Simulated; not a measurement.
# O3VRb, a composed functional: a self-consistent calculation at fixed positions

Program: an electronic-structure code (development build), plane waves with its own PAW datasets. The cell is a known structure type with other elements put in, then strained and with its atoms displaced. It was generated, and needn't be a real material.

## Input

Lengths are in Å, energies in eV and positions fractional. Keys for the starting density, mixing and convergence are left out.

```yaml
crystal:
  lattice:
    - [4.204101, -0.022332, -0.010243]
    - [-0.022332, 4.250957, -0.006519]
    - [-0.010243, -0.006519, 4.206769]
  atoms:
    - { symbol: O, position: [0.487637, 0.51609, 0.018551] }
    - { symbol: O, position: [0.9781, 0.49937, 0.485615] }
    - { symbol: O, position: [0.504186, 0.994406, 0.521601] }
    - { symbol: V, position: [0.481055, 0.498445, 0.50469], spin: 2.0 }
    - { symbol: Rb, position: [0.016015, 0.995922, 0.997802] }
kpoints:
  mp_grid: { grid: [4, 4, 4], shift: [0, 0, 0] }
magnetization:
  spin_polarized: true
scf:
  occupations: { method: gaussian, width: 0.1252 }
hamiltonian:
  pseudopotentials: { kind: paw }
  xc:
    exchange: hjs_pbesol
    correlation: pbesol
    exx: { coeff: 0.233, omega: 0.262 }
basis:
  ecutwfc: 420
```

## Result

- Free energy: -7810.6770 eV per cell, -1562.1354 eV per atom (its zero depends on the PAW datasets)
- Energy extrapolated to zero smearing: -7810.6758 eV per cell
- Valence electrons: 40
- k-points at the start of the run: 36
- Spin: collinear
- Total spin moment of the cell: about 0.0 μB

Electrons near each atom are the smooth valence density's integral over a sphere (radii in Å: O 0.95, V 1.40, Rb 1.40). The spheres may overlap, only waves up to 11 Å⁻¹ are summed, and the values aren't ionic charges. The spin moments are the program's own, from other spheres that don't overlap.

| Atom | Electrons | Spin moment, μB |
|---|---|---|
| O 1 | 5.50 | -0.36 |
| O 2 | 5.50 | -0.37 |
| O 3 | 5.49 | -0.38 |
| V 4 | 11.95 | 0.91 |
| Rb 5 | 7.50 | -0.01 |

Long-wave Fourier components of the smooth valence density, as the integral over the cell of the density times exp(-iG·r), in electrons:

| h k l | d, Å | Re | Im |
|---|---|---|---|
| 0 1 0 | 4.251 | -9.07 | 0.76 |
| 0 0 1 | 4.207 | -9.04 | -0.02 |
| 1 0 0 | 4.204 | -9.07 | -1.29 |
| 1 -1 0 | 3.005 | 7.63 | 0.82 |
| 0 1 -1 | 2.995 | 7.75 | -0.87 |
| 0 1 1 | 2.985 | 7.79 | 1.84 |
| 1 0 -1 | 2.981 | 7.63 | 0.11 |
| 1 1 0 | 2.973 | 7.62 | -0.06 |
| 1 0 1 | 2.966 | 7.65 | -1.16 |
| 1 -1 -1 | 2.447 | 7.31 | 0.19 |
| 1 -1 1 | 2.444 | 7.27 | -0.57 |
| 1 1 -1 | 2.435 | 7.40 | -0.23 |
| 1 1 1 | 2.422 | 7.19 | -1.00 |
| 0 2 0 | 2.125 | 17.7 | -0.17 |

This state isn't known to be the ground state. A hybrid can settle in a wrong state on a partly filled d or f shell, so these values are doubtful.
